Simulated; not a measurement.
# SiOs3La, r2SCAN: a self-consistent calculation at fixed positions

Program: an electronic-structure code (development build), plane waves with its own PAW datasets. The cell is a known structure type with other elements put in, at an estimated volume. It was generated, and needn't be a real material.

## Input

Lengths are in Å, energies in eV and positions fractional. Keys for the starting density, mixing and convergence are left out.

```yaml
crystal:
  lattice:
    - [4.378598, 0.0, 0.0]
    - [0.0, 4.378598, 0.0]
    - [0.0, 0.0, 4.378598]
  atoms:
    - { symbol: Si, position: [0.5, 0.5, 0.5] }
    - { symbol: Os, position: [0.0, 0.5, 0.5] }
    - { symbol: Os, position: [0.5, 0.0, 0.5] }
    - { symbol: Os, position: [0.5, 0.5, 0.0] }
    - { symbol: La, position: [0.0, 0.0, 0.0] }
kpoints:
  mp_grid: { grid: [4, 4, 4], shift: [0.5, 0.5, 0.5] }
magnetization:
  spin_polarized: false
scf:
  occupations: { method: fermi_dirac }
  lower_state_search: "off"
hamiltonian:
  pseudopotentials: { kind: paw }
  xc: r2scan
basis:
  ecutwfc: 500
```

## Result

- Free energy: -41094.2262 eV per cell, -8218.8452 eV per atom (its zero depends on the PAW datasets)
- Energy extrapolated to zero smearing: -41094.1895 eV per cell
- Valence electrons: 63
- k-points at the start of the run: 4
- Spin: not polarised

Electrons near each atom are the smooth valence density's integral over a sphere (radii in Å: Si 1.40, Os 1.40, La 1.40). The spheres may overlap, only waves up to 11 Å⁻¹ are summed, and the values aren't ionic charges.

| Atom | Electrons |
|---|---|
| Si 1 | 5.94 |
| Os 2 | 15.14 |
| Os 3 | 15.14 |
| Os 4 | 15.14 |
| La 5 | 8.40 |

Long-wave Fourier components of the smooth valence density, as its integral over the cell times exp(-iG·r), in electrons:

| h k l | d, Å | Re | Im |
|---|---|---|---|
| 0 0 1 | 4.379 | -7.73 | 0.00 |
| 0 1 0 | 4.379 | -7.73 | 0.00 |
| 1 0 0 | 4.379 | -7.73 | 0.00 |
| 0 1 1 | 3.096 | -3.97 | 0.00 |
| 0 1 -1 | 3.096 | -3.97 | 0.00 |
| 1 0 1 | 3.096 | -3.97 | 0.00 |
| 1 0 -1 | 3.096 | -3.97 | 0.00 |
| 1 1 0 | 3.096 | -3.97 | 0.00 |
| 1 -1 0 | 3.096 | -3.97 | 0.00 |
| 1 1 1 | 2.528 | 24.5 | 0.00 |
| 1 1 -1 | 2.528 | 24.5 | 0.00 |
| 1 -1 1 | 2.528 | 24.5 | 0.00 |
| 1 -1 -1 | 2.528 | 24.5 | 0.00 |
| 0 0 2 | 2.189 | 20.1 | 0.00 |

This state isn't known to be the ground state.
